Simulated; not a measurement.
# Sb4Cu2, HSE06: a self-consistent calculation at fixed positions

Program: an electronic-structure code (development build), plane waves with its own PAW datasets. The cell is a known structure type with other elements put in, at an estimated volume. It was generated, and needn't be a real material.

## Input

Lengths are in Å, energies in eV and positions fractional. Keys for the starting density, mixing and convergence are left out.

```yaml
crystal:
  lattice:
    - [-3.22591099, 3.22591099, 2.77444747]
    - [3.22591099, -3.22591099, 2.77444747]
    - [3.22591099, 3.22591099, -2.77444747]
  atoms:
    - { symbol: Sb, position: [0.65568, 0.15568, 0.81136] }
    - { symbol: Sb, position: [0.15568, 0.34432, 0.5] }
    - { symbol: Sb, position: [0.34432, 0.84432, 0.18864] }
    - { symbol: Sb, position: [0.84432, 0.65568, 0.5] }
    - { symbol: Cu, position: [0.25, 0.25, 0.0], spin: 1.0 }
    - { symbol: Cu, position: [0.75, 0.75, 0.0], spin: 1.0 }
kpoints:
  mp_grid: { grid: [3, 3, 2], shift: [0, 0, 0] }
magnetization:
  spin_polarized: true
scf:
  occupations: { method: fermi_dirac }
hamiltonian:
  pseudopotentials: { kind: paw }
  xc: hse06
basis:
  ecutwfc: 420
```

## Result

The hybrid ran on the mesh above. Its free energy and density were then corrected to a 4×4×4 mesh, by adding the change that a PBE run showed between the two meshes.

- Free energy: -39201.4589 eV per cell, -6533.5765 eV per atom (its zero depends on the PAW datasets)
- Valence electrons: 98
- Spin: collinear, with every site's spin moment under 0.01 μB

Electrons near each atom are the smooth valence density's integral over a sphere (radii in Å: Sb 1.40, Cu 1.40). The spheres may overlap, only waves up to 11 Å⁻¹ are summed, and the values aren't ionic charges.

| Atom | Electrons |
|---|---|
| Sb 1 | 13.11 |
| Sb 2 | 13.11 |
| Sb 3 | 13.11 |
| Sb 4 | 13.11 |
| Cu 5 | 18.63 |
| Cu 6 | 18.63 |

Long-wave Fourier components of the smooth valence density, as its integral over the cell times exp(-iG·r), in electrons:

| h k l | d, Å | Re | Im |
|---|---|---|---|
| 0 0 1 | 4.562 | 19.1 | 0.00 |
| 1 -1 0 | 4.562 | 19.1 | 0.00 |
| 1 -1 1 | 3.226 | 16.1 | 0.00 |
| 1 -1 -1 | 3.226 | 16.1 | 0.00 |
| 1 1 -1 | 2.774 | 4.91 | 0.00 |
| 0 1 1 | 2.560 | 23.6 | 0.00 |
| 0 1 -2 | 2.560 | -23.6 | 0.00 |
| 1 0 1 | 2.560 | -23.6 | 0.00 |
| 1 0 -2 | 2.560 | 23.6 | 0.00 |
| 1 -2 0 | 2.560 | -23.6 | 0.00 |
| 1 -2 1 | 2.560 | 23.6 | 0.00 |
| 2 -1 0 | 2.560 | 23.6 | 0.00 |
| 2 -1 -1 | 2.560 | -23.6 | 0.00 |
| 0 2 -1 | 2.370 | -34.6 | 0.00 |

This state isn't known to be the ground state.
